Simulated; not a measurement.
# O6EuTa2, a composed functional: a self-consistent calculation at fixed positions

Program: an electronic-structure code (development build), plane waves with its own PAW datasets. The cell is strained, with displaced atoms. It was generated, and needn't be a real material.

## Input

Lengths are in Å, energies in eV and positions fractional. Keys for the starting density, mixing and convergence are left out.

```yaml
crystal:
  lattice:
    - [3.971409, 0.002059, -0.003486]
    - [0.002059, 3.987354, -0.001251]
    - [-0.00701, -0.002515, 8.015629]
  atoms:
    - { symbol: O, position: [0.009178, 0.501498, 0.217075] }
    - { symbol: O, position: [0.004429, 0.480367, 0.777943] }
    - { symbol: O, position: [0.517306, 0.511163, 0.501531] }
    - { symbol: O, position: [0.493293, 0.508971, 0.004924] }
    - { symbol: Eu, position: [0.015895, 0.983658, 0.001233] }
    - { symbol: O, position: [0.492531, 0.99611, 0.221849] }
    - { symbol: O, position: [0.51736, 0.020535, 0.778805] }
    - { symbol: Ta, position: [0.481729, 0.499908, 0.2606] }
    - { symbol: Ta, position: [0.500002, 0.484172, 0.740675] }
kpoints:
  mp_grid: { grid: [5, 5, 3], shift: [0.5, 0.5, 0.5] }
magnetization:
  spin_polarized: false
scf:
  occupations: { method: fermi_dirac, width: 0.0624 }
  lower_state_search: standard
hamiltonian:
  pseudopotentials: { kind: paw }
  xc: { exchange: r2scan, correlation: pbesol }
basis:
  ecutwfc: 500
```

## Result

- Free energy: -32130.7336 eV per cell, -3570.0815 eV per atom (its zero depends on the PAW datasets)
- Energy extrapolated to zero smearing: -32130.6946 eV per cell
- Valence electrons: 79
- k-points at the start of the run: 38
- Spin: not polarised

Electrons near each atom are the smooth valence density's integral over a sphere (radii in Å: O 0.95, Eu 1.40, Ta 1.40). The spheres may overlap, only waves up to 11 Å⁻¹ are summed, and the values aren't ionic charges.

| Atom | Electrons |
|---|---|
| O 1 | 5.84 |
| O 2 | 5.83 |
| O 3 | 5.84 |
| O 4 | 5.82 |
| Eu 5 | 14.62 |
| O 6 | 5.83 |
| O 7 | 5.85 |
| Ta 8 | 11.74 |
| Ta 9 | 11.77 |

Long-wave Fourier components of the smooth valence density, as its integral over the cell times exp(-iG·r), in electrons:

| h k l | d, Å | Re | Im |
|---|---|---|---|
| 0 0 1 | 8.016 | 18.1 | -0.21 |
| 0 0 2 | 4.008 | -13.6 | -0.75 |
| 0 1 0 | 3.987 | -15.1 | -0.09 |
| 1 0 0 | 3.971 | -15.0 | -1.91 |
| 0 1 -1 | 3.571 | 9.51 | 0.91 |
| 0 1 1 | 3.569 | 13.9 | 0.92 |
| 1 0 -1 | 3.561 | 13.7 | -1.90 |
| 1 0 1 | 3.556 | 10.1 | -1.81 |
| 0 1 -2 | 2.828 | 11.7 | 2.60 |
| 0 1 2 | 2.826 | 12.5 | 3.42 |
| 1 0 -2 | 2.824 | 12.5 | 0.32 |
| 1 0 2 | 2.818 | 12.0 | 0.03 |
| 1 1 0 | 2.815 | 12.2 | 1.10 |
| 1 -1 0 | 2.812 | 12.0 | -0.80 |

This state isn't known to be the ground state.
